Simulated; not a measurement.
# Pb4As6Cl2, r2SCAN with spin-orbit coupling: a self-consistent calculation at fixed positions

Program: an electronic-structure code (development build), plane waves with its own PAW datasets. The cell is a known structure type with other elements put in, then strained and with its atoms displaced. It was generated, and needn't be a real material.

## Input

Lengths are in Å, energies in eV and positions fractional. Keys for the starting density, mixing and convergence are left out.

```yaml
crystal:
  lattice:
    - [4.222261, 4.813972, 0.021931]
    - [4.203833, -4.797742, 0.026419]
    - [1.545779, 0.006802, -7.737399]
  atoms:
    - { symbol: Pb, position: [0.148188, 0.83324, 0.010866] }
    - { symbol: Pb, position: [0.849267, 0.159995, 0.5204] }
    - { symbol: Pb, position: [0.611023, 0.391332, 0.92791] }
    - { symbol: Pb, position: [0.387327, 0.644094, 0.40602] }
    - { symbol: As, position: [0.19903, 0.068204, 0.663803] }
    - { symbol: As, position: [0.068497, 0.138809, 0.191281] }
    - { symbol: As, position: [0.016787, 0.438428, 0.947989] }
    - { symbol: As, position: [0.456837, 0.040445, 0.474623] }
    - { symbol: As, position: [0.42199, 0.359719, 0.232447] }
    - { symbol: As, position: [0.316231, 0.410489, 0.75515] }
    - { symbol: Cl, position: [0.622979, 0.907497, 0.928354] }
    - { symbol: Cl, position: [0.901414, 0.641013, 0.469802] }
kpoints:
  mp_grid: { grid: [3, 3, 3], shift: [0.0, 0.5, 0.0] }
magnetization:
  noncollinear: true
  spin_orbit: true
scf:
  occupations: { method: fermi_dirac }
hamiltonian:
  pseudopotentials: { kind: paw_fr }
  xc: r2scan
basis:
  ecutwfc: 500
```

## Result

- Free energy: -78883.6024 eV per cell, -6573.6335 eV per atom (its zero depends on the PAW datasets)
- Energy extrapolated to zero smearing: -78883.5157 eV per cell
- Valence electrons: 160
- k-points at the start of the run: 14
- Spin: spinor wavefunctions, with every site's spin moment under 0.01 μB

Electrons near each atom are the smooth valence density's integral over a sphere (radii in Å: Pb 1.40, As 1.40, Cl 1.28). The spheres may overlap, only waves up to 11 Å⁻¹ are summed, and the values aren't ionic charges.

| Atom | Electrons |
|---|---|
| Pb 1 | 12.07 |
| Pb 2 | 12.06 |
| Pb 3 | 12.25 |
| Pb 4 | 12.15 |
| As 5 | 14.40 |
| As 6 | 14.02 |
| As 7 | 14.21 |
| As 8 | 14.44 |
| As 9 | 14.26 |
| As 10 | 14.30 |
| Cl 11 | 6.16 |
| Cl 12 | 6.16 |

Long-wave Fourier components of the smooth valence density, as its integral over the cell times exp(-iG·r), in electrons:

| h k l | d, Å | Re | Im |
|---|---|---|---|
| 0 0 1 | 7.746 | -0.33 | 2.12 |
| 1 0 0 | 6.281 | -3.90 | -34.3 |
| 0 1 0 | 6.259 | -1.47 | -31.8 |
| 1 0 1 | 5.267 | 17.6 | 3.85 |
| 0 1 1 | 5.250 | -20.0 | -2.82 |
| 1 -1 0 | 4.806 | 11.8 | -1.80 |
| 1 0 -1 | 4.565 | 14.7 | -2.86 |
| 0 1 -1 | 4.559 | -24.0 | 3.19 |
| 1 1 0 | 4.136 | 8.17 | -2.65 |
| 1 -1 1 | 4.085 | 5.63 | -13.3 |
| 1 -1 -1 | 4.082 | -0.54 | -2.50 |
| 1 1 1 | 3.977 | 3.37 | -8.00 |
| 0 0 2 | 3.873 | 18.0 | 8.56 |
| 1 0 2 | 3.534 | -4.59 | 6.05 |

This state isn't known to be the ground state.
